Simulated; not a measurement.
# Zn4Th, PBE with spin-orbit coupling: a self-consistent calculation at fixed positions

Program: an electronic-structure code (development build), plane waves with its own PAW datasets. The cell matches entry 1539781 of the Crystallography Open Database, at 1.004 times its volume per atom.

## Input

Lengths are in Å, energies in eV and positions fractional. Keys for the starting density, mixing and convergence are left out.

```yaml
crystal:
  lattice:
    - [-2.13960797, 2.13960797, 5.18703463]
    - [2.13960797, -2.13960797, 5.18703463]
    - [2.13960797, 2.13960797, -5.18703463]
  atoms:
    - { symbol: Zn, position: [0.75, 0.25, 0.5] }
    - { symbol: Zn, position: [0.25, 0.75, 0.5] }
    - { symbol: Zn, position: [0.38, 0.38, 0.0] }
    - { symbol: Zn, position: [0.62, 0.62, 0.0] }
    - { symbol: Th, position: [0.0, 0.0, 0.0] }
kpoints:
  mp_grid: { grid: [5, 5, 6], shift: [0.0, 0.0, 0.5] }
magnetization:
  noncollinear: true
  spin_orbit: true
scf:
  occupations: { method: gaussian, width: 0.0135 }
hamiltonian:
  pseudopotentials: { kind: paw_fr }
  xc: pbe
basis:
  ecutwfc: 420
```

## Result

- Free energy: -26584.7836 eV per cell, -5316.9567 eV per atom (its zero depends on the PAW datasets)
- Energy extrapolated to zero smearing: -26584.7835 eV per cell
- Valence electrons: 60
- k-points at the start of the run: 45
- Spin: spinor wavefunctions, with every site's spin moment under 0.01 μB

Electrons near each atom are the smooth valence density's integral over a sphere (radii in Å: Zn 1.40, Th 1.40). The spheres may overlap, only waves up to 11 Å⁻¹ are summed, and the values aren't ionic charges.

| Atom | Electrons |
|---|---|
| Zn 1 | 11.39 |
| Zn 2 | 11.39 |
| Zn 3 | 11.53 |
| Zn 4 | 11.53 |
| Th 5 | 8.37 |

Long-wave Fourier components of the smooth valence density, as its integral over the cell times exp(-iG·r), in electrons:

| h k l | d, Å | Re | Im |
|---|---|---|---|
| 1 1 -1 | 5.187 | -11.7 | 0.00 |
| 0 1 0 | 3.956 | -8.14 | 0.00 |
| 0 1 -1 | 3.956 | -8.14 | 0.00 |
| 1 0 0 | 3.956 | -8.14 | 0.00 |
| 1 0 -1 | 3.956 | -8.14 | 0.00 |
| 0 0 1 | 3.026 | 3.68 | 0.00 |
| 1 -1 0 | 3.026 | 3.69 | 0.00 |
| 1 2 -2 | 2.690 | 13.0 | 0.00 |
| 1 2 -1 | 2.690 | 13.0 | 0.00 |
| 2 1 -1 | 2.690 | 13.0 | 0.00 |
| 2 1 -2 | 2.690 | 13.0 | 0.00 |
| 0 2 -1 | 2.614 | 19.2 | 0.00 |
| 1 1 0 | 2.614 | 19.2 | 0.00 |
| 1 1 -2 | 2.614 | 19.2 | 0.00 |

This state isn't known to be the ground state.
